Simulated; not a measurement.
# Br6Ge2, PBEsol: a self-consistent calculation at fixed positions

Program: an electronic-structure code (development build), plane waves with its own PAW datasets. The cell is a known structure type with other elements put in, then strained and with its atoms displaced. It was generated, and needn't be a real material.

## Input

Lengths are in Å, energies in eV and positions fractional. Keys for the starting density, mixing and convergence are left out.

```yaml
crystal:
  lattice:
    - [3.298718, 5.819364, -0.048157]
    - [3.304612, -5.822782, 0.019073]
    - [2.401157, 0.040618, -7.066803]
  atoms:
    - { symbol: Br, position: [0.737998, 0.750062, 0.767885] }
    - { symbol: Br, position: [0.237278, 0.231232, 0.255459] }
    - { symbol: Br, position: [0.388864, 0.130556, 0.790177] }
    - { symbol: Br, position: [0.871674, 0.508012, 0.241839] }
    - { symbol: Br, position: [0.532196, 0.866879, 0.271918] }
    - { symbol: Br, position: [0.123354, 0.407235, 0.778009] }
    - { symbol: Ge, position: [0.482752, 0.457736, 0.652447] }
    - { symbol: Ge, position: [0.57706, 0.544506, 0.320068] }
kpoints:
  mp_grid: { grid: [4, 3, 3], shift: [0.5, 0.0, 0.0] }
magnetization:
  spin_polarized: false
scf:
  occupations: { method: fermi_dirac, width: 0.0129 }
  lower_state_search: "off"
hamiltonian:
  pseudopotentials: { kind: paw }
  xc: pbesol
basis:
  ecutwfc: 420
```

## Result

- Free energy: -24928.2675 eV per cell, -3116.0334 eV per atom (its zero depends on the PAW datasets)
- Energy extrapolated to zero smearing: -24928.2675 eV per cell
- Valence electrons: 70
- k-points at the start of the run: 18
- Spin: not polarised

Electrons near each atom are the smooth valence density's integral over a sphere (radii in Å: Br 1.40, Ge 1.40). The spheres may overlap, only waves up to 11 Å⁻¹ are summed, and the values aren't ionic charges.

| Atom | Electrons |
|---|---|
| Br 1 | 6.11 |
| Br 2 | 6.05 |
| Br 3 | 6.44 |
| Br 4 | 6.22 |
| Br 5 | 6.05 |
| Br 6 | 6.15 |
| Ge 7 | 13.83 |
| Ge 8 | 13.41 |

Long-wave Fourier components of the smooth valence density, as its integral over the cell times exp(-iG·r), in electrons:

| h k l | d, Å | Re | Im |
|---|---|---|---|
| 0 0 1 | 7.056 | -10.4 | -1.20 |
| 1 -1 0 | 5.821 | 27.3 | -3.60 |
| 0 1 0 | 5.513 | -25.3 | -2.47 |
| 1 0 0 | 5.491 | -24.6 | 1.96 |
| 1 0 1 | 5.118 | 19.0 | -1.91 |
| 0 1 1 | 5.098 | 16.5 | 0.33 |
| 1 -1 1 | 4.516 | -11.7 | 4.26 |
| 1 -1 -1 | 4.465 | -10.2 | -2.29 |
| 0 1 -1 | 3.849 | 4.69 | -1.66 |
| 1 0 -1 | 3.825 | 4.09 | -2.24 |
| 0 0 2 | 3.528 | -30.9 | 2.89 |
| 1 0 2 | 3.464 | 6.85 | -0.56 |
| 0 1 2 | 3.446 | 7.03 | 3.31 |
| 1 -2 0 | 3.303 | -14.3 | 3.85 |

This state isn't known to be the ground state.
